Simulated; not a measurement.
# ClLuO4As2, r2SCANh: a self-consistent calculation at fixed positions

Program: an electronic-structure code (development build), plane waves with its own PAW datasets. The cell is a known structure type with other elements put in, at an estimated volume, with no exact symmetry. It was generated, and needn't be a real material.

## Input

Lengths are in Å, energies in eV and positions fractional. Keys for the starting density, mixing and convergence are left out.

```yaml
crystal:
  lattice:
    - [3.76993523, -0.02602125, -0.0553364]
    - [-0.02602125, 3.71472836, -0.0432851]
    - [-0.1281795, -0.1002649, 8.52278946]
  atoms:
    - { symbol: Cl, position: [0.981754, 0.985502, 0.494827] }
    - { symbol: Lu, position: [0.993989, 0.002681, 0.99296] }
    - { symbol: O, position: [0.4972, 0.996691, 0.849648] }
    - { symbol: O, position: [0.005375, 0.520978, 0.849831] }
    - { symbol: O, position: [0.501303, 0.012681, 0.152674] }
    - { symbol: O, position: [0.994836, 0.500448, 0.149029] }
    - { symbol: As, position: [0.494431, 0.496336, 0.716474] }
    - { symbol: As, position: [0.507349, 0.490974, 0.279962] }
kpoints:
  mp_grid: { grid: [3, 3, 1], shift: [0, 0, 0] }
magnetization:
  spin_polarized: false
scf:
  occupations: { method: methfessel_paxton, width: 0.0973 }
hamiltonian:
  pseudopotentials: { kind: paw }
  xc: r2scanh
basis:
  ecutwfc: 500
```

## Result

The hybrid ran on the mesh above. Its free energy and density were then corrected to a 5×5×2 mesh, by adding the change that an r2SCAN run showed between the two meshes.

- Free energy: -27830.3495 eV per cell, -3478.7937 eV per atom (its zero depends on the PAW datasets)
- Valence electrons: 86
- k-points at the start of the run: 5
- Spin: not polarised

Electrons near each atom are the smooth valence density's integral over a sphere (radii in Å: Cl 1.28, Lu 1.40, O 0.95, As 1.40). The spheres may overlap, only waves up to 11 Å⁻¹ are summed, and the values aren't ionic charges.

| Atom | Electrons |
|---|---|
| Cl 1 | 6.17 |
| Lu 2 | 23.14 |
| O 3 | 5.69 |
| O 4 | 5.70 |
| O 5 | 5.68 |
| O 6 | 5.68 |
| As 7 | 13.49 |
| As 8 | 13.57 |

Long-wave Fourier components of the smooth valence density, as its integral over the cell times exp(-iG·r), in electrons:

| h k l | d, Å | Re | Im |
|---|---|---|---|
| 0 0 1 | 8.518 | 25.1 | 0.70 |
| 0 0 2 | 4.259 | -3.09 | 1.64 |
| 1 0 0 | 3.768 | 1.74 | 1.32 |
| 0 1 0 | 3.714 | 1.74 | -0.41 |
| 1 0 -1 | 3.485 | 17.7 | -0.63 |
| 0 1 -1 | 3.434 | 19.8 | -1.03 |
| 1 0 1 | 3.409 | 19.9 | 0.97 |
| 0 1 1 | 3.375 | 17.3 | 0.39 |
| 1 0 -2 | 2.865 | 37.7 | -1.08 |
| 0 0 3 | 2.839 | 7.44 | 2.35 |
| 0 1 -2 | 2.833 | 37.8 | -1.56 |
| 1 0 2 | 2.781 | 36.9 | 2.86 |
| 0 1 2 | 2.767 | 35.5 | 2.70 |
| 1 -1 0 | 2.664 | 20.4 | -0.72 |

This state isn't known to be the ground state.
